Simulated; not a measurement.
# Cl8Bi4, RPBE: a self-consistent calculation at fixed positions

Program: an electronic-structure code (development build), plane waves with its own PAW datasets. The cell is a known structure type with other elements put in, then strained and with its atoms displaced. It was generated, and needn't be a real material.

## Input

Lengths are in Å, energies in eV and positions fractional. Keys for the starting density, mixing and convergence are left out.

```yaml
crystal:
  lattice:
    - [7.430677, 0.002427, -0.033347]
    - [0.204362, 7.208001, 0.020924]
    - [-2.159402, -0.462682, 6.679026]
  atoms:
    - { symbol: Cl, position: [0.308792, 0.218648, 0.156151] }
    - { symbol: Cl, position: [0.690069, 0.777265, 0.811823] }
    - { symbol: Bi, position: [0.094891, 0.236826, 0.383967] }
    - { symbol: Bi, position: [0.925042, 0.791409, 0.621577] }
    - { symbol: Cl, position: [0.821365, 0.271435, 0.088537] }
    - { symbol: Cl, position: [0.180748, 0.715022, 0.896712] }
    - { symbol: Cl, position: [0.385056, 0.184366, 0.66968] }
    - { symbol: Cl, position: [0.63749, 0.804653, 0.358652] }
    - { symbol: Cl, position: [0.908198, 0.245408, 0.578368] }
    - { symbol: Cl, position: [0.105834, 0.757646, 0.411436] }
    - { symbol: Bi, position: [0.493637, 0.51294, 0.256364] }
    - { symbol: Bi, position: [0.53642, 0.495111, 0.755222] }
kpoints:
  mp_grid: { grid: [3, 3, 3], shift: [0.0, 0.0, 0.5] }
magnetization:
  spin_polarized: false
scf:
  occupations: { method: fermi_dirac, width: 0.0704 }
  lower_state_search: "off"
hamiltonian:
  pseudopotentials: { kind: paw }
  xc: rpbe
total_charge: -1
basis:
  ecutwfc: 420
```

## Result

- Free energy: -58309.1836 eV per cell, -4859.0986 eV per atom (its zero depends on the PAW datasets)
- Energy extrapolated to zero smearing: -58309.1403 eV per cell
- Valence electrons: 117
- k-points at the start of the run: 14
- Spin: not polarised

Electrons near each atom are the smooth valence density's integral over a sphere (radii in Å: Cl 1.28, Bi 1.40). The spheres may overlap, only waves up to 11 Å⁻¹ are summed, and the values aren't ionic charges.

| Atom | Electrons |
|---|---|
| Cl 1 | 6.35 |
| Cl 2 | 6.45 |
| Bi 3 | 13.07 |
| Bi 4 | 13.15 |
| Cl 5 | 6.30 |
| Cl 6 | 6.35 |
| Cl 7 | 6.38 |
| Cl 8 | 6.50 |
| Cl 9 | 6.40 |
| Cl 10 | 6.36 |
| Bi 11 | 12.86 |
| Bi 12 | 12.89 |

Long-wave Fourier components of the smooth valence density, as its integral over the cell times exp(-iG·r), in electrons:

| h k l | d, Å | Re | Im |
|---|---|---|---|
| 0 1 0 | 7.192 | -16.5 | 0.26 |
| 1 0 0 | 7.061 | -1.20 | 1.06 |
| 0 0 1 | 6.671 | -20.4 | 1.62 |
| 1 0 -1 | 5.836 | -5.00 | -0.17 |
| 0 1 -1 | 5.060 | 9.88 | -2.94 |
| 1 1 0 | 5.056 | 9.48 | -1.31 |
| 1 -1 0 | 5.022 | 34.3 | -1.05 |
| 0 1 1 | 4.737 | -20.9 | -0.06 |
| 1 1 -1 | 4.679 | 20.8 | -0.75 |
| 1 -1 -1 | 4.398 | -27.1 | -1.24 |
| 1 0 1 | 4.237 | -24.4 | -0.16 |
| 1 -1 1 | 3.713 | 2.98 | -1.31 |
| 2 0 -1 | 3.619 | -8.12 | 0.96 |
| 0 2 0 | 3.596 | -30.0 | 0.98 |

This state isn't known to be the ground state.
